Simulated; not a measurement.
# Eu2As2Ba2S8, PBE: a self-consistent calculation at fixed positions

Program: an electronic-structure code (development build), plane waves with its own PAW datasets. The cell is a known structure type with other elements put in, then strained and with its atoms displaced. It was generated, and needn't be a real material.

## Input

Lengths are in Å, energies in eV and positions fractional. Keys for the starting density, mixing and convergence are left out.

```yaml
crystal:
  lattice:
    - [-10.828759, 0.018743, 0.055845]
    - [-0.008202, -5.300497, 3.47971]
    - [-0.026781, 5.24919, 3.398527]
  atoms:
    - { symbol: Eu, position: [0.999131, 0.997741, 0.993032] }
    - { symbol: Eu, position: [0.499527, 0.008754, 0.008559] }
    - { symbol: As, position: [0.748337, 0.735351, 0.287344] }
    - { symbol: As, position: [0.252021, 0.293279, 0.729595] }
    - { symbol: Ba, position: [0.752974, 0.389913, 0.725003] }
    - { symbol: Ba, position: [0.251393, 0.72079, 0.385656] }
    - { symbol: S, position: [0.924373, 0.518209, 0.073765] }
    - { symbol: S, position: [0.078926, 0.06668, 0.536404] }
    - { symbol: S, position: [0.580006, 0.528709, 0.073482] }
    - { symbol: S, position: [0.421606, 0.081155, 0.538166] }
    - { symbol: S, position: [0.752462, 0.101008, 0.283516] }
    - { symbol: S, position: [0.248515, 0.293324, 0.102178] }
    - { symbol: S, position: [0.751312, 0.812992, 0.678574] }
    - { symbol: S, position: [0.253166, 0.69322, 0.80962] }
kpoints:
  mp_grid: { grid: [2, 3, 3], shift: [0.5, 0.5, 0.5] }
magnetization:
  spin_polarized: false
scf:
  occupations: { method: fermi_dirac }
  lower_state_search: "off"
hamiltonian:
  pseudopotentials: { kind: paw }
  xc: pbe
basis:
  ecutwfc: 420
```

## Result

- Free energy: -46360.1437 eV per cell, -3311.4388 eV per atom (its zero depends on the PAW datasets)
- Energy extrapolated to zero smearing: -46359.1597 eV per cell
- Valence electrons: 132
- k-points at the start of the run: 9
- Spin: not polarised

Electrons near each atom are the smooth valence density's integral over a sphere (radii in Å: Eu 1.40, As 1.40, Ba 1.40, S 1.32). The spheres may overlap, only waves up to 11 Å⁻¹ are summed, and the values aren't ionic charges.

| Atom | Electrons |
|---|---|
| Eu 1 | 14.57 |
| Eu 2 | 14.57 |
| As 3 | 14.11 |
| As 4 | 14.09 |
| Ba 5 | 7.59 |
| Ba 6 | 7.61 |
| S 7 | 5.30 |
| S 8 | 5.32 |
| S 9 | 5.34 |
| S 10 | 5.34 |
| S 11 | 5.40 |
| S 12 | 5.41 |
| S 13 | 5.35 |
| S 14 | 5.34 |

Long-wave Fourier components of the smooth valence density, as its integral over the cell times exp(-iG·r), in electrons:

| h k l | d, Å | Re | Im |
|---|---|---|---|
| 1 0 0 | 10.828 | -0.08 | -0.04 |
| 0 1 0 | 5.801 | 18.2 | 0.88 |
| 0 0 1 | 5.721 | 18.4 | 1.62 |
| 2 0 0 | 5.414 | -20.7 | 0.83 |
| 0 1 -1 | 5.274 | -11.7 | -0.81 |
| 1 1 0 | 5.128 | -18.1 | -0.78 |
| 1 -1 0 | 5.100 | 18.4 | -2.25 |
| 1 0 1 | 5.081 | 18.9 | 3.67 |
| 1 0 -1 | 5.037 | -18.7 | 1.25 |
| 1 -1 1 | 4.748 | 1.84 | 0.59 |
| 1 1 -1 | 4.735 | -1.50 | -1.19 |
| 2 1 0 | 3.971 | 30.8 | -5.17 |
| 2 0 1 | 3.953 | 29.1 | -4.00 |
| 2 -1 0 | 3.945 | 29.0 | 5.12 |

This state isn't known to be the ground state.
